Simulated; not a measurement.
# F6MnRb2Na, PBE: a self-consistent calculation at fixed positions

Program: an electronic-structure code (development build), plane waves with its own PAW datasets. The cell is strained, with displaced atoms. It was generated, and needn't be a real material.

## Input

Lengths are in Å, energies in eV and positions fractional. Keys for the starting density, mixing and convergence are left out.

```yaml
crystal:
  lattice:
    - [0.256283, 6.058694, 0.093407]
    - [5.971023, 0.256283, -0.022972]
    - [3.130469, 3.089111, -4.296231]
  atoms:
    - { symbol: F, position: [0.251102, 0.225393, 0.53085] }
    - { symbol: F, position: [0.7439, 0.777741, 0.463104] }
    - { symbol: Mn, position: [0.030166, 0.022036, 0.980728] }
    - { symbol: Rb, position: [0.743425, 0.226478, 0.507621] }
    - { symbol: Rb, position: [0.248636, 0.740977, 0.517221] }
    - { symbol: F, position: [0.239685, 0.233608, 0.98149] }
    - { symbol: F, position: [0.195572, 0.782937, 0.004633] }
    - { symbol: F, position: [0.773019, 0.777091, 0.981561] }
    - { symbol: F, position: [0.739579, 0.216938, 0.035858] }
    - { symbol: Na, position: [0.496804, 0.467545, 0.023086] }
kpoints:
  mp_grid: { grid: [4, 4, 4], shift: [0.5, 0.5, 0.0] }
magnetization:
  spin_polarized: false
scf:
  occupations: { method: fermi_dirac }
  lower_state_search: "off"
hamiltonian:
  pseudopotentials: { kind: paw }
  xc: pbe
basis:
  ecutwfc: 420
```

## Result

- Free energy: -16777.7656 eV per cell, -1677.7766 eV per atom (its zero depends on the PAW datasets)
- Energy extrapolated to zero smearing: -16777.5834 eV per cell
- Valence electrons: 84
- k-points at the start of the run: 32
- Spin: not polarised

Electrons near each atom are the smooth valence density's integral over a sphere (radii in Å: F 0.96, Mn 1.40, Rb 1.40, Na 1.40). The spheres may overlap, only waves up to 11 Å⁻¹ are summed, and the values aren't ionic charges.

| Atom | Electrons |
|---|---|
| F 1 | 6.70 |
| F 2 | 6.67 |
| Mn 3 | 15.62 |
| Rb 4 | 7.47 |
| Rb 5 | 7.47 |
| F 6 | 6.72 |
| F 7 | 6.80 |
| F 8 | 6.66 |
| F 9 | 6.71 |
| Na 10 | 8.51 |

Long-wave Fourier components of the smooth valence density, as the integral over the cell of the density times exp(-iG·r), in electrons:

| h k l | d, Å | Re | Im |
|---|---|---|---|
| 1 0 0 | 5.029 | 7.24 | -2.01 |
| 0 1 1 | 4.929 | 7.67 | -0.78 |
| 0 1 0 | 4.884 | 12.0 | -3.29 |
| 1 0 1 | 4.882 | 12.9 | 0.66 |
| 1 1 1 | 4.434 | 20.4 | -1.74 |
| 0 0 1 | 4.330 | 20.2 | 0.94 |
| 1 -1 0 | 4.070 | 21.0 | -3.21 |
| 1 1 0 | 3.123 | 14.1 | 2.24 |
| 1 1 2 | 3.073 | 15.1 | -4.34 |
| 2 0 1 | 3.020 | 15.0 | -6.29 |
| 1 -1 -1 | 3.008 | 14.9 | -6.93 |
| 0 2 1 | 2.977 | 14.6 | 1.97 |
| 1 -1 1 | 2.925 | 15.3 | -2.68 |
| 2 1 1 | 2.676 | 0.39 | -3.84 |

This state isn't known to be the ground state. Spin polarisation was switched off, and a magnetic state may lie much lower.
